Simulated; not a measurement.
# GdPd3B, a composed functional: a self-consistent calculation at fixed positions

Program: an electronic-structure code (development build), plane waves with its own PAW datasets. The cell is disordered. It was generated, and needn't be a real material.

## Input

Lengths are in Å, energies in eV and positions fractional. Keys for the starting density, mixing and convergence are left out.

```yaml
crystal:
  lattice:
    - [4.317097, 0.373948, 0.606896]
    - [0.432787, 4.68507, -0.146764]
    - [-0.15116, 0.741371, 3.753124]
  atoms:
    - { symbol: Gd, position: [0.944103, 0.88, 0.128038] }
    - { symbol: Pd, position: [0.42993, 0.722004, 0.563725] }
    - { symbol: Pd, position: [0.368429, 0.282364, 0.236067] }
    - { symbol: Pd, position: [0.004196, 0.420815, 0.737433] }
    - { symbol: B, position: [0.534901, 0.128266, 0.744645] }
kpoints:
  mp_grid: { grid: [4, 4, 5], shift: [0.5, 0.5, 0.5] }
magnetization:
  spin_polarized: false
scf:
  occupations: { method: fermi_dirac }
  lower_state_search: "off"
hamiltonian:
  pseudopotentials: { kind: paw }
  xc:
    exchange: { pbe: { weight: 1.0, kappa: 1.096, mu: 0.1997 } }
    correlation: pbe
basis:
  ecutwfc: 420
```

## Result

- Free energy: -30346.9119 eV per cell, -6069.3824 eV per atom (its zero depends on the PAW datasets)
- Energy extrapolated to zero smearing: -30346.4896 eV per cell
- Valence electrons: 75
- k-points at the start of the run: 40
- Spin: not polarised

Electrons near each atom are the smooth valence density's integral over a sphere (radii in Å: Gd 1.40, Pd 1.40, B 1.15). The spheres may overlap, only waves up to 11 Å⁻¹ are summed, and the values aren't ionic charges.

| Atom | Electrons |
|---|---|
| Gd 1 | 16.09 |
| Pd 2 | 17.53 |
| Pd 3 | 17.73 |
| Pd 4 | 17.59 |
| B 5 | 2.78 |

Long-wave Fourier components of the smooth valence density, as its integral over the cell times exp(-iG·r), in electrons:

| h k l | d, Å | Re | Im |
|---|---|---|---|
| 0 1 0 | 4.591 | -6.94 | 1.00 |
| 1 0 0 | 4.294 | 2.22 | -12.0 |
| 0 0 1 | 3.765 | -3.72 | -1.90 |
| 1 1 0 | 3.413 | -7.07 | 5.92 |
| 0 1 1 | 3.138 | 3.82 | -20.0 |
| 1 0 1 | 2.965 | 10.9 | 13.2 |
| 1 -1 0 | 2.917 | 5.19 | 6.14 |
| 1 1 1 | 2.785 | 20.0 | 10.8 |
| 0 1 -1 | 2.727 | 11.1 | 6.62 |
| 1 0 -1 | 2.714 | 17.3 | -0.70 |
| 1 -1 -1 | 2.340 | 23.3 | 11.6 |
| 1 1 -1 | 2.333 | -21.0 | 16.7 |
| 0 2 0 | 2.295 | -11.2 | 15.1 |
| 1 -1 1 | 2.273 | -5.69 | -32.4 |

This state isn't known to be the ground state.
